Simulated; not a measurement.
# Rh4P2, PBE: a self-consistent calculation at fixed positions

Program: an electronic-structure code (development build), plane waves with its own PAW datasets. The cell is strained, with displaced atoms. It was generated, and needn't be a real material.

## Input

Lengths are in Å, energies in eV and positions fractional. Keys for the starting density, mixing and convergence are left out.

```yaml
crystal:
  lattice:
    - [-2.62465, 5.255079, 2.80334]
    - [2.620019, 0.028184, 2.742341]
    - [2.752446, 2.743559, -0.104243]
  atoms:
    - { symbol: Rh, position: [0.147723, 0.410265, 0.227268], spin: 1, spin_axis: [-0.99945, -0.0292, 0.0158] }
    - { symbol: Rh, position: [0.631722, 0.88356, 0.251569], spin: 1, spin_axis: [-0.95348, -0.12132, 0.27596] }
    - { symbol: Rh, position: [0.363345, 0.161921, 0.699994], spin: 1, spin_axis: [-0.21143, -0.70479, 0.67717] }
    - { symbol: Rh, position: [0.842925, 0.560468, 0.776837], spin: 1, spin_axis: [0.66841, 0.03902, -0.74277] }
    - { symbol: P, position: [0.017179, 0.024587, 0.987332] }
    - { symbol: P, position: [0.510839, 0.498229, 0.986191] }
kpoints:
  mp_grid: { grid: [3, 5, 6], shift: [0.5, 0.5, 0.5] }
magnetization:
  noncollinear: true
  spin_orbit: false
scf:
  occupations: { method: cold, width: 0.1053 }
hamiltonian:
  pseudopotentials: { kind: paw }
  xc: pbe
basis:
  ecutwfc: 420
```

## Result

- Free energy: -27125.3373 eV per cell, -4520.8896 eV per atom (its zero depends on the PAW datasets)
- Energy extrapolated to zero smearing: -27125.3369 eV per cell
- Valence electrons: 78
- k-points at the start of the run: 90
- Spin: spinor wavefunctions, with every site's spin moment under 0.01 μB

Electrons near each atom are the smooth valence density's integral over a sphere (radii in Å: Rh 1.40, P 1.39). The spheres may overlap, only waves up to 11 Å⁻¹ are summed, and the values aren't ionic charges.

| Atom | Electrons |
|---|---|
| Rh 1 | 16.81 |
| Rh 2 | 16.80 |
| Rh 3 | 16.87 |
| Rh 4 | 16.92 |
| P 5 | 5.68 |
| P 6 | 6.08 |

Long-wave Fourier components of the smooth valence density, as the integral over the cell of the density times exp(-iG·r), in electrons:

| h k l | d, Å | Re | Im |
|---|---|---|---|
| 1 0 0 | 6.226 | -2.74 | 0.05 |
| 1 0 1 | 3.321 | 2.65 | 2.91 |
| 0 1 0 | 3.319 | -5.90 | -4.40 |
| 0 0 1 | 3.275 | 4.08 | -0.26 |
| 0 1 1 | 3.242 | 1.56 | -1.29 |
| 1 1 1 | 3.117 | 13.8 | 0.57 |
| 2 0 0 | 3.113 | -6.38 | -1.19 |
| 1 -1 0 | 3.068 | 3.69 | 0.63 |
| 1 1 0 | 2.807 | -34.8 | -0.13 |
| 1 -1 -1 | 2.683 | -36.0 | 0.53 |
| 2 0 1 | 2.675 | -34.5 | -4.57 |
| 1 0 -1 | 2.605 | 5.12 | 2.29 |
| 2 1 1 | 2.482 | 2.16 | 1.51 |
| 2 -1 0 | 2.402 | -1.65 | -2.82 |

This state isn't known to be the ground state.
